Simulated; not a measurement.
# Ca2Al4O8, PBE: a self-consistent calculation at fixed positions

Program: an electronic-structure code (development build), plane waves with its own PAW datasets. The cell is a known structure type with other elements put in, then strained and with its atoms displaced. It was generated, and needn't be a real material.

## Input

Lengths are in Å, energies in eV and positions fractional. Keys for the starting density, mixing and convergence are left out.

```yaml
crystal:
  lattice:
    - [4.70725, -0.018655, -0.020861]
    - [-2.369781, 4.323497, -0.006052]
    - [-0.035049, -0.031977, 8.165478]
  atoms:
    - { symbol: Ca, position: [0.010041, 0.006989, 0.253176] }
    - { symbol: Ca, position: [0.006589, 0.002276, 0.753096] }
    - { symbol: Al, position: [0.320058, 0.658924, 0.045629] }
    - { symbol: Al, position: [0.66541, 0.318785, 0.543592] }
    - { symbol: Al, position: [0.348079, 0.679077, 0.461209] }
    - { symbol: Al, position: [0.656097, 0.332545, 0.948906] }
    - { symbol: O, position: [0.343477, 0.67913, 0.253529] }
    - { symbol: O, position: [0.677719, 0.337437, 0.7458] }
    - { symbol: O, position: [0.647541, 0.989099, 1.1e-05] }
    - { symbol: O, position: [0.622772, 0.633603, 0.506517] }
    - { symbol: O, position: [0.998892, 0.644603, 0.999999] }
    - { symbol: O, position: [0.356741, 0.999312, 0.49483] }
    - { symbol: O, position: [0.351829, 0.349965, 0.995256] }
    - { symbol: O, position: [0.004236, 0.348094, 0.510696] }
kpoints:
  mp_grid: { grid: [5, 4, 3], shift: [0.0, 0.0, 0.0] }
magnetization:
  spin_polarized: false
scf:
  occupations: { method: fermi_dirac }
  lower_state_search: "off"
hamiltonian:
  pseudopotentials: { kind: paw }
  xc: pbe
basis:
  ecutwfc: 420
```

## Result

- Free energy: -10338.0893 eV per cell, -738.4350 eV per atom (its zero depends on the PAW datasets)
- Energy extrapolated to zero smearing: -10338.0893 eV per cell
- Valence electrons: 80
- k-points at the start of the run: 31
- Spin: not polarised

Electrons near each atom are the smooth valence density's integral over a sphere (radii in Å: Ca 1.40, Al 1.40, O 0.95). The spheres may overlap, only waves up to 11 Å⁻¹ are summed, and the values aren't ionic charges.

| Atom | Electrons |
|---|---|
| Ca 1 | 8.30 |
| Ca 2 | 8.31 |
| Al 3 | 6.60 |
| Al 4 | 6.78 |
| Al 5 | 7.13 |
| Al 6 | 6.47 |
| O 7 | 5.90 |
| O 8 | 5.94 |
| O 9 | 5.91 |
| O 10 | 6.04 |
| O 11 | 6.02 |
| O 12 | 6.02 |
| O 13 | 6.02 |
| O 14 | 5.98 |

Long-wave Fourier components of the smooth valence density, as its integral over the cell times exp(-iG·r), in electrons:

| h k l | d, Å | Re | Im |
|---|---|---|---|
| 0 0 1 | 8.165 | -0.33 | 0.77 |
| 0 1 0 | 4.314 | 4.29 | -0.28 |
| 1 -1 0 | 4.146 | 4.20 | 0.61 |
| 1 0 0 | 4.119 | 3.36 | -0.97 |
| 0 0 2 | 4.082 | 11.4 | 0.01 |
| 0 1 -1 | 3.827 | -10.2 | 1.70 |
| 0 1 1 | 3.802 | 10.5 | -0.50 |
| 1 -1 -1 | 3.702 | -9.06 | -0.66 |
| 1 0 -1 | 3.694 | 11.2 | -0.30 |
| 1 -1 1 | 3.691 | 9.71 | -0.39 |
| 1 0 1 | 3.661 | -9.17 | 1.22 |
| 0 1 -2 | 2.977 | -9.18 | -1.16 |
| 0 1 2 | 2.954 | -9.81 | 1.32 |
| 1 0 -2 | 2.916 | -10.7 | 0.05 |

This state isn't known to be the ground state.
